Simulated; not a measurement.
# Te4Zn4, PBE0: a self-consistent calculation at fixed positions

Program: an electronic-structure code (development build), plane waves with its own PAW datasets. The cell is a crystal's, with a point defect. It was generated, and needn't be a real material.

## Input

Lengths are in Å, energies in eV and positions fractional. Keys for the starting density, mixing and convergence are left out.

```yaml
crystal:
  lattice:
    - [-3.085778, 0.020971, 3.07695]
    - [3.092062, -6.128712, 3.041291]
    - [3.05808, 6.136673, 3.091195]
  atoms:
    - { symbol: Te, position: [0.013284, 0.987616, 0.985754] }
    - { symbol: Te, position: [0.994808, 0.511299, 0.501427] }
    - { symbol: Zn, position: [0.507162, 0.002944, 0.479728] }
    - { symbol: Te, position: [0.472841, 0.488674, 0.003721] }
    - { symbol: Te, position: [0.020426, 0.143448, 0.366222] }
    - { symbol: Zn, position: [0.001833, 0.645793, 0.886152] }
    - { symbol: Zn, position: [0.479603, 0.103108, 0.873655] }
    - { symbol: Zn, position: [0.517382, 0.607726, 0.366705] }
kpoints:
  mp_grid: { grid: [3, 2, 2], shift: [0, 0, 0] }
magnetization:
  spin_polarized: false
scf:
  occupations: { method: fermi_dirac }
hamiltonian:
  pseudopotentials: { kind: paw }
  xc: pbe0
basis:
  ecutwfc: 420
```

## Result

The hybrid ran on the mesh above. Its free energy and density were then corrected to a 4×3×3 mesh, by adding the change that a PBE run showed between the two meshes.

- Free energy: -41209.7267 eV per cell, -5151.2158 eV per atom (its zero depends on the PAW datasets)
- Valence electrons: 112
- k-points at the start of the run: 8
- Spin: not polarised

Electrons near each atom are the smooth valence density's integral over a sphere (radii in Å: Te 1.40, Zn 1.40). The spheres may overlap, only waves up to 11 Å⁻¹ are summed, and the values aren't ionic charges.

| Atom | Electrons |
|---|---|
| Te 1 | 14.30 |
| Te 2 | 14.26 |
| Zn 3 | 11.08 |
| Te 4 | 14.18 |
| Te 5 | 14.25 |
| Zn 6 | 11.25 |
| Zn 7 | 11.20 |
| Zn 8 | 11.24 |

Long-wave Fourier components of the smooth valence density, as its integral over the cell times exp(-iG·r), in electrons:

| h k l | d, Å | Re | Im |
|---|---|---|---|
| 0 0 1 | 7.094 | 2.37 | -3.99 |
| 0 1 0 | 7.082 | -0.83 | -1.18 |
| 0 1 -1 | 6.133 | 7.90 | 1.97 |
| 1 0 0 | 4.357 | 4.37 | -4.07 |
| 0 1 1 | 4.343 | -0.21 | 5.10 |
| 1 -1 0 | 3.724 | 4.89 | -2.68 |
| 1 0 1 | 3.718 | -1.47 | -3.43 |
| 1 0 -1 | 3.708 | -2.87 | -5.06 |
| 0 1 -2 | 3.702 | -3.97 | -4.15 |
| 1 1 0 | 3.698 | -0.07 | -0.40 |
| 0 2 -1 | 3.696 | 4.51 | 4.96 |
| 1 -1 1 | 3.568 | 40.7 | -36.1 |
| 0 0 2 | 3.547 | 39.8 | 41.4 |
| 0 2 0 | 3.541 | 40.5 | -35.5 |

This state isn't known to be the ground state.
